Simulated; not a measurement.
# Au4Na2, r2SCANh: a self-consistent calculation at fixed positions

Program: an electronic-structure code (development build), plane waves with its own PAW datasets. The cell is a known structure type with other elements put in, at an estimated volume. It was generated, and needn't be a real material.

## Input

Lengths are in Å, energies in eV and positions fractional. Keys for the starting density, mixing and convergence are left out.

```yaml
crystal:
  lattice:
    - [0.0, 3.920049, 3.920049]
    - [3.920049, 0.0, 3.920049]
    - [3.920049, 3.920049, 0.0]
  atoms:
    - { symbol: Au, position: [0.625, 0.625, 0.625] }
    - { symbol: Au, position: [0.125, 0.625, 0.625] }
    - { symbol: Au, position: [0.625, 0.625, 0.125] }
    - { symbol: Au, position: [0.625, 0.125, 0.625] }
    - { symbol: Na, position: [0.0, 0.0, 0.0] }
    - { symbol: Na, position: [0.25, 0.25, 0.25] }
kpoints:
  mp_grid: { grid: [2, 2, 2], shift: [0, 0, 0] }
magnetization:
  spin_polarized: false
scf:
  occupations: { method: fermi_dirac }
hamiltonian:
  pseudopotentials: { kind: paw }
  xc: r2scanh
basis:
  ecutwfc: 500
```

## Result

The hybrid ran on the mesh above. Its free energy and density were then corrected to a 4×4×4 mesh, by adding the change that an r2SCAN run showed between the two meshes.

- Free energy: -55628.4082 eV per cell, -9271.4014 eV per atom (its zero depends on the PAW datasets)
- Valence electrons: 94
- k-points at the start of the run: 3
- Spin: not polarised

Electrons near each atom are the smooth valence density's integral over a sphere (radii in Å: Au 1.40, Na 1.40). The spheres may overlap, only waves up to 11 Å⁻¹ are summed, and the values aren't ionic charges.

| Atom | Electrons |
|---|---|
| Au 1 | 17.93 |
| Au 2 | 17.93 |
| Au 3 | 17.93 |
| Au 4 | 17.93 |
| Na 5 | 8.27 |
| Na 6 | 8.27 |

Long-wave Fourier components of the smooth valence density, as its integral over the cell times exp(-iG·r), in electrons:

| h k l | d, Å | Re | Im |
|---|---|---|---|
| 0 0 1 | 4.527 | -13.9 | 13.9 |
| 0 1 0 | 4.527 | -13.9 | 13.9 |
| 1 0 0 | 4.527 | -13.9 | 13.9 |
| 1 1 1 | 4.527 | -13.9 | -13.9 |
| 0 1 -1 | 2.772 | 12.8 | 0.00 |
| 1 0 -1 | 2.772 | 12.8 | 0.00 |
| 1 1 2 | 2.772 | 12.8 | 0.00 |
| 1 2 1 | 2.772 | 12.8 | 0.00 |
| 1 -1 0 | 2.772 | 12.8 | 0.00 |
| 2 1 1 | 2.772 | 12.8 | 0.00 |
| 0 1 2 | 2.364 | 18.8 | 18.8 |
| 0 2 1 | 2.364 | 18.8 | 18.8 |
| 1 0 2 | 2.364 | 18.8 | 18.8 |
| 1 1 -1 | 2.364 | 18.8 | -18.8 |

This state isn't known to be the ground state.
